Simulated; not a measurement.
# Sn2Ca6Cl4, PBE: a self-consistent calculation at fixed positions

Program: an electronic-structure code (development build), plane waves with its own PAW datasets. The cell is a known structure type with other elements put in, then strained and with its atoms displaced. It was generated, and needn't be a real material.

## Input

Lengths are in Å, energies in eV and positions fractional. Keys for the starting density, mixing and convergence are left out.

```yaml
crystal:
  lattice:
    - [4.890865, 6.270158, -0.001237]
    - [4.890897, -6.270183, -0.001462]
    - [0.001589, -0.000104, -5.7588]
  atoms:
    - { symbol: Sn, position: [0.690047, 0.306118, 0.746091] }
    - { symbol: Sn, position: [0.304654, 0.700104, 0.254382] }
    - { symbol: Ca, position: [0.124668, 0.892288, 0.770066] }
    - { symbol: Ca, position: [0.899792, 0.101979, 0.254131] }
    - { symbol: Ca, position: [0.587045, 0.80615, 0.760209] }
    - { symbol: Ca, position: [0.394305, 0.187062, 0.240437] }
    - { symbol: Ca, position: [0.823663, 0.590062, 0.240584] }
    - { symbol: Ca, position: [0.183987, 0.405212, 0.773504] }
    - { symbol: Cl, position: [0.160967, 0.161887, 0.982982] }
    - { symbol: Cl, position: [0.847233, 0.853781, 0.524939] }
    - { symbol: Cl, position: [0.854567, 0.852004, 0.009654] }
    - { symbol: Cl, position: [0.146179, 0.168399, 0.501314] }
kpoints:
  mp_grid: { grid: [3, 3, 3], shift: [0.0, 0.0, 0.0] }
magnetization:
  spin_polarized: false
scf:
  occupations: { method: fermi_dirac }
  lower_state_search: "off"
hamiltonian:
  pseudopotentials: { kind: paw }
  xc: pbe
basis:
  ecutwfc: 420
```

## Result

- Free energy: -27278.0691 eV per cell, -2273.1724 eV per atom (its zero depends on the PAW datasets)
- Energy extrapolated to zero smearing: -27278.0478 eV per cell
- Valence electrons: 116
- k-points at the start of the run: 14
- Spin: not polarised

Electrons near each atom are the smooth valence density's integral over a sphere (radii in Å: Sn 1.40, Ca 1.40, Cl 1.28). The spheres may overlap, only waves up to 11 Å⁻¹ are summed, and the values aren't ionic charges.

| Atom | Electrons |
|---|---|
| Sn 1 | 12.11 |
| Sn 2 | 12.13 |
| Ca 3 | 8.64 |
| Ca 4 | 8.79 |
| Ca 5 | 8.50 |
| Ca 6 | 8.58 |
| Ca 7 | 8.46 |
| Ca 8 | 8.69 |
| Cl 9 | 6.58 |
| Cl 10 | 6.46 |
| Cl 11 | 6.50 |
| Cl 12 | 6.50 |

Long-wave Fourier components of the smooth valence density, as its integral over the cell times exp(-iG·r), in electrons:

| h k l | d, Å | Re | Im |
|---|---|---|---|
| 0 1 0 | 7.713 | 11.2 | -0.46 |
| 1 0 0 | 7.713 | 11.9 | -2.41 |
| 1 -1 0 | 6.270 | 14.4 | 0.07 |
| 0 0 1 | 5.759 | 2.90 | 1.07 |
| 1 1 0 | 4.891 | 4.66 | -1.27 |
| 0 1 1 | 4.615 | 6.18 | 0.38 |
| 1 0 1 | 4.615 | -5.69 | -3.11 |
| 1 0 -1 | 4.614 | 6.43 | -0.36 |
| 0 1 -1 | 4.613 | -6.27 | 0.69 |
| 1 -1 -1 | 4.241 | 1.47 | -1.61 |
| 1 -1 1 | 4.241 | 0.41 | -1.16 |
| 0 2 0 | 3.856 | -23.6 | 1.30 |
| 2 0 0 | 3.856 | -22.5 | 0.36 |
| 1 -2 0 | 3.844 | 25.1 | 3.23 |

This state isn't known to be the ground state.
